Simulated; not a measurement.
# Ag3Bi3S5, a composed functional: a self-consistent calculation at fixed positions

Program: an electronic-structure code (development build), plane waves with its own PAW datasets. The cell is a crystal's, with a point defect. It was generated, and needn't be a real material.

## Input

Lengths are in Å, energies in eV and positions fractional. Keys for the starting density, mixing and convergence are left out.

```yaml
crystal:
  lattice:
    - [2.031416, 3.50159, -0.031625]
    - [-1.894016, 3.422261, -0.047659]
    - [0.075087, -0.214366, 18.213756]
  atoms:
    - { symbol: Ag, position: [0.009135, 0.991184, 0.998648] }
    - { symbol: Ag, position: [0.322669, 0.331827, 0.671649] }
    - { symbol: Ag, position: [0.650822, 0.661554, 0.326935] }
    - { symbol: Bi, position: [0.009209, 0.01144, 0.499759] }
    - { symbol: Bi, position: [0.330929, 0.328538, 0.16029] }
    - { symbol: Bi, position: [0.673075, 0.653105, 0.836097] }
    - { symbol: S, position: [0.018068, 0.983424, 0.255448] }
    - { symbol: S, position: [0.354631, 0.296497, 0.925332] }
    - { symbol: S, position: [0.677374, 0.63951, 0.075422] }
    - { symbol: S, position: [0.325538, 0.333286, 0.4064] }
    - { symbol: S, position: [0.670828, 0.64247, 0.591152] }
kpoints:
  mp_grid: { grid: [5, 5, 1], shift: [0.0, 0.0, 0.0] }
magnetization:
  spin_polarized: false
scf:
  occupations: { method: fermi_dirac }
  lower_state_search: "off"
hamiltonian:
  pseudopotentials: { kind: paw }
  xc: { exchange: rpbe, correlation: pbe }
basis:
  ecutwfc: 420
```

## Result

- Free energy: -64559.8164 eV per cell, -5869.0742 eV per atom (its zero depends on the PAW datasets)
- Energy extrapolated to zero smearing: -64559.7890 eV per cell
- Valence electrons: 132
- k-points at the start of the run: 13
- Spin: not polarised

Electrons near each atom are the smooth valence density's integral over a sphere (radii in Å: Ag 1.40, Bi 1.40, S 1.32). The spheres may overlap, only waves up to 11 Å⁻¹ are summed, and the values aren't ionic charges.

| Atom | Electrons |
|---|---|
| Ag 1 | 18.05 |
| Ag 2 | 17.86 |
| Ag 3 | 18.03 |
| Bi 4 | 12.66 |
| Bi 5 | 12.68 |
| Bi 6 | 12.65 |
| S 7 | 5.34 |
| S 8 | 5.33 |
| S 9 | 5.38 |
| S 10 | 5.30 |
| S 11 | 5.32 |

Long-wave Fourier components of the smooth valence density, as its integral over the cell times exp(-iG·r), in electrons:

| h k l | d, Å | Re | Im |
|---|---|---|---|
| 0 0 1 | 18.210 | 2.33 | -5.73 |
| 0 0 2 | 9.105 | 4.50 | 0.33 |
| 0 0 3 | 6.070 | 17.4 | 4.90 |
| 0 0 4 | 4.552 | -2.21 | -0.95 |
| 0 0 5 | 3.642 | -5.31 | -2.57 |
| 1 0 0 | 3.473 | -3.18 | -2.43 |
| 1 1 0 | 3.459 | -2.31 | -3.57 |
| 1 0 -1 | 3.414 | -0.05 | 2.05 |
| 1 1 -1 | 3.413 | 13.6 | 6.20 |
| 1 0 1 | 3.409 | 12.9 | -0.82 |
| 1 1 1 | 3.384 | -1.69 | -3.13 |
| 0 1 0 | 3.355 | -4.01 | -1.20 |
| 0 1 -1 | 3.311 | -1.12 | 3.81 |
| 0 1 1 | 3.288 | 14.8 | -2.11 |

This state isn't known to be the ground state.
